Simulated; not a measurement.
# Si7C7, a composed functional: a self-consistent calculation at fixed positions

Program: an electronic-structure code (development build), plane waves with its own PAW datasets. The cell is a slab in vacuum. It was generated, and needn't be a real material.

## Input

Lengths are in Å, energies in eV and positions fractional. Keys for the starting density, mixing and convergence are left out.

```yaml
crystal:
  lattice:
    - [18.123725, 0.0, 0.0]
    - [-0.018114, -3.158506, 0.0]
    - [0.0, 0.0, 19.36418022]
  atoms:
    - { symbol: Si, position: [0.991231, 0.594729, 0.53815309] }
    - { symbol: Si, position: [0.555632, 0.017051, 0.45432872] }
    - { symbol: Si, position: [0.853426, 0.081649, 0.48380627] }
    - { symbol: Si, position: [0.278418, 0.059041, 0.52325533] }
    - { symbol: Si, position: [0.68898, 0.115286, 0.56104519] }
    - { symbol: Si, position: [0.122588, 0.524718, 0.45483015] }
    - { symbol: Si, position: [0.420176, 0.624716, 0.48815688] }
    - { symbol: C, position: [0.079286, 0.55288, 0.55166887] }
    - { symbol: C, position: [0.667376, 0.037265, 0.4668555] }
    - { symbol: C, position: [0.959257, 0.062871, 0.49281325] }
    - { symbol: C, position: [0.375574, 0.083886, 0.53135811] }
    - { symbol: C, position: [0.824301, 0.545345, 0.43895481] }
    - { symbol: C, position: [0.248848, 0.568597, 0.47670309] }
    - { symbol: C, position: [0.531853, 0.609085, 0.49914676] }
kpoints:
  mp_grid: { grid: [1, 6, 1], shift: [0.0, 0.0, 0.0] }
magnetization:
  spin_polarized: false
scf:
  occupations: { method: gaussian, width: 0.2371 }
  lower_state_search: "off"
hamiltonian:
  pseudopotentials: { kind: paw }
  xc: { exchange: r2scan, correlation: pbe }
efield:
  axis: 3
  dipole_correction: true
basis:
  ecutwfc: 500
```

## Result

- Free energy: -6209.6454 eV per cell, -443.5461 eV per atom (its zero depends on the PAW datasets)
- Energy extrapolated to zero smearing: -6209.5526 eV per cell
- Valence electrons: 56
- k-points at the start of the run: 4
- Spin: not polarised

Electrons near each atom are the smooth valence density's integral over a sphere (radii in Å: Si 1.40, C 1.06). The spheres may overlap, only waves up to 11 Å⁻¹ are summed, and the values aren't ionic charges.

| Atom | Electrons |
|---|---|
| Si 1 | 4.48 |
| Si 2 | 4.08 |
| Si 3 | 3.96 |
| Si 4 | 4.12 |
| Si 5 | 3.06 |
| Si 6 | 2.91 |
| Si 7 | 3.61 |
| C 8 | 3.73 |
| C 9 | 3.45 |
| C 10 | 3.87 |
| C 11 | 3.93 |
| C 12 | 3.57 |
| C 13 | 3.69 |
| C 14 | 3.94 |

Long-wave Fourier components of the smooth valence density, as its integral over the cell times exp(-iG·r), in electrons:

| h k l | d, Å | Re | Im |
|---|---|---|---|
| 0 0 1 | 19.364 | -53.3 | -0.99 |
| 1 0 0 | 18.123 | 0.35 | -0.05 |
| 1 0 1 | 13.232 | 1.57 | 0.95 |
| 1 0 -1 | 13.232 | -1.86 | -0.20 |
| 0 0 2 | 9.682 | 45.8 | 1.89 |
| 2 0 0 | 9.062 | 2.18 | 0.45 |
| 1 0 2 | 8.540 | -3.70 | -2.27 |
| 1 0 -2 | 8.540 | 2.84 | -0.12 |
| 2 0 1 | 8.207 | -1.83 | 0.31 |
| 2 0 -1 | 8.207 | -2.79 | -1.80 |
| 2 0 2 | 6.616 | 1.91 | -0.59 |
| 2 0 -2 | 6.616 | 3.36 | 3.53 |
| 0 0 3 | 6.455 | -35.5 | -2.58 |
| 1 0 3 | 6.081 | 5.69 | 3.56 |

This state isn't known to be the ground state.
